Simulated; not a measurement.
# CsBaYCl6Hg, PBE with spin-orbit coupling: a self-consistent calculation at fixed positions

Program: an electronic-structure code (development build), plane waves with its own PAW datasets. The cell is a crystal's, with a point defect. It was generated, and needn't be a real material.

## Input

Lengths are in Å, energies in eV and positions fractional. Keys for the starting density, mixing and convergence are left out.

```yaml
crystal:
  lattice:
    - [0.009756, 5.31842, 5.449141]
    - [5.362238, 0.044189, 5.414708]
    - [5.455959, 5.377708, -0.049532]
  atoms:
    - { symbol: Cs, position: [0.247015, 0.211326, 0.283029] }
    - { symbol: Ba, position: [0.743511, 0.759074, 0.788748] }
    - { symbol: "Y", position: [0.992428, 0.965814, 0.015105] }
    - { symbol: Cl, position: [0.773815, 0.235126, 0.243322] }
    - { symbol: Cl, position: [0.281452, 0.774267, 0.194727] }
    - { symbol: Cl, position: [0.229469, 0.761025, 0.752846] }
    - { symbol: Cl, position: [0.74096, 0.20635, 0.803038] }
    - { symbol: Cl, position: [0.25612, 0.257884, 0.723096] }
    - { symbol: Cl, position: [0.73522, 0.800333, 0.25992] }
    - { symbol: Hg, position: [0.522746, 0.496356, 0.509544] }
kpoints:
  mp_grid: { grid: [3, 3, 3], shift: [0.5, 0.0, 0.0] }
magnetization:
  noncollinear: true
  spin_orbit: true
scf:
  occupations: { method: fermi_dirac }
hamiltonian:
  pseudopotentials: { kind: paw_fr }
  xc: pbe
basis:
  ecutwfc: 420
```

## Result

- Free energy: -35826.8226 eV per cell, -3582.6823 eV per atom (its zero depends on the PAW datasets)
- Energy extrapolated to zero smearing: -35826.8190 eV per cell
- Valence electrons: 92
- k-points at the start of the run: 14
- Spin: spinor wavefunctions, with every site's spin moment under 0.01 μB

Electrons near each atom are the smooth valence density's integral over a sphere (radii in Å: Cs 1.40, Ba 1.40, Y 1.40, Cl 1.28, Hg 1.40). The spheres may overlap, only waves up to 11 Å⁻¹ are summed, and the values aren't ionic charges.

| Atom | Electrons |
|---|---|
| Cs 1 | 6.68 |
| Ba 2 | 7.22 |
| Y 3 | 9.09 |
| Cl 4 | 6.23 |
| Cl 5 | 6.26 |
| Cl 6 | 6.27 |
| Cl 7 | 6.29 |
| Cl 8 | 6.20 |
| Cl 9 | 6.33 |
| Hg 10 | 18.68 |

Long-wave Fourier components of the smooth valence density, as its integral over the cell times exp(-iG·r), in electrons:

| h k l | d, Å | Re | Im |
|---|---|---|---|
| 0 0 1 | 6.307 | -5.63 | 0.58 |
| 1 1 1 | 6.232 | -9.23 | 4.11 |
| 1 0 0 | 6.214 | -9.69 | 3.42 |
| 0 1 0 | 6.163 | -2.05 | 1.80 |
| 1 1 0 | 5.456 | 23.7 | 0.26 |
| 0 1 1 | 5.403 | 24.1 | 1.20 |
| 1 0 1 | 5.325 | 24.4 | 0.32 |
| 1 0 -1 | 3.869 | 20.3 | 1.84 |
| 1 1 2 | 3.830 | 20.4 | -6.83 |
| 0 1 -1 | 3.816 | 22.3 | 7.81 |
| 1 2 1 | 3.810 | 20.9 | 2.70 |
| 2 1 1 | 3.806 | 20.2 | -2.61 |
| 1 -1 0 | 3.757 | 20.7 | -0.69 |
| 1 1 -1 | 3.302 | -1.17 | 3.51 |

This state isn't known to be the ground state.
